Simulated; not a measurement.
# Yb4Sn2, PBE +U: a self-consistent calculation at fixed positions

Program: an electronic-structure code (development build), plane waves with its own PAW datasets. The cell matches entry 1527908 of the Crystallography Open Database, at 0.978 times its volume per atom.

## Input

Lengths are in Å, energies in eV and positions fractional. Keys for the starting density, mixing and convergence are left out.

```yaml
crystal:
  lattice:
    - [5.33038029, 0.0, 0.0]
    - [-2.66519015, 4.61624232, 0.0]
    - [0.0, 0.0, 7.00958406]
  atoms:
    - { symbol: Yb, position: [0.0, 0.0, 0.0] }
    - { symbol: Yb, position: [0.0, 0.0, 0.5] }
    - { symbol: Yb, position: [0.3333, 0.6667, 0.75] }
    - { symbol: Yb, position: [0.6666, 0.3333, 0.25] }
    - { symbol: Sn, position: [0.3333, 0.6667, 0.25] }
    - { symbol: Sn, position: [0.6666, 0.3333, 0.75] }
kpoints:
  mp_grid: { grid: [4, 4, 3], shift: [0.0, 0.0, 0.5] }
magnetization:
  spin_polarized: true
scf:
  occupations: { method: fermi_dirac }
hamiltonian:
  pseudopotentials: { kind: paw }
  xc: pbe
  hubbard:
    projectors: all-electron-ortho-atomic
    sites: [{ species: Yb, l: f, u_eff: 6.11 }]
basis:
  ecutwfc: 420
```

## Result

- Free energy: -67230.5618 eV per cell, -11205.0936 eV per atom (its zero depends on the PAW datasets)
- Energy extrapolated to zero smearing: -67230.5359 eV per cell
- Valence electrons: 124
- k-points at the start of the run: 14
- Spin: collinear, with every site's spin moment under 0.01 μB

Electrons near each atom are the smooth valence density's integral over a sphere (radii in Å: Yb 1.40, Sn 1.40). The spheres may overlap, only waves up to 11 Å⁻¹ are summed, and the values aren't ionic charges.

| Atom | Electrons |
|---|---|
| Yb 1 | 22.09 |
| Yb 2 | 22.09 |
| Yb 3 | 22.15 |
| Yb 4 | 22.15 |
| Sn 5 | 12.34 |
| Sn 6 | 12.34 |

Long-wave Fourier components of the smooth valence density, as its integral over the cell times exp(-iG·r), in electrons:

| h k l | d, Å | Re | Im |
|---|---|---|---|
| 1 0 0 | 4.616 | 8.98 | -0.01 |
| 1 -1 0 | 4.616 | 8.98 | -0.01 |
| 0 1 0 | 4.616 | 9.00 | 0.00 |
| 1 0 1 | 3.855 | 15.2 | 0.00 |
| 1 0 -1 | 3.855 | -15.2 | 0.00 |
| 1 -1 1 | 3.855 | -15.2 | 0.00 |
| 1 -1 -1 | 3.855 | 15.2 | 0.00 |
| 0 1 1 | 3.855 | -15.2 | 0.00 |
| 0 1 -1 | 3.855 | 15.2 | 0.00 |
| 0 0 2 | 3.505 | -18.6 | 0.00 |
| 1 0 2 | 2.791 | 55.1 | 0.01 |
| 1 0 -2 | 2.791 | 55.1 | 0.01 |
| 1 -1 2 | 2.791 | 55.1 | 0.01 |
| 1 -1 -2 | 2.791 | 55.1 | 0.01 |

This state isn't known to be the ground state.
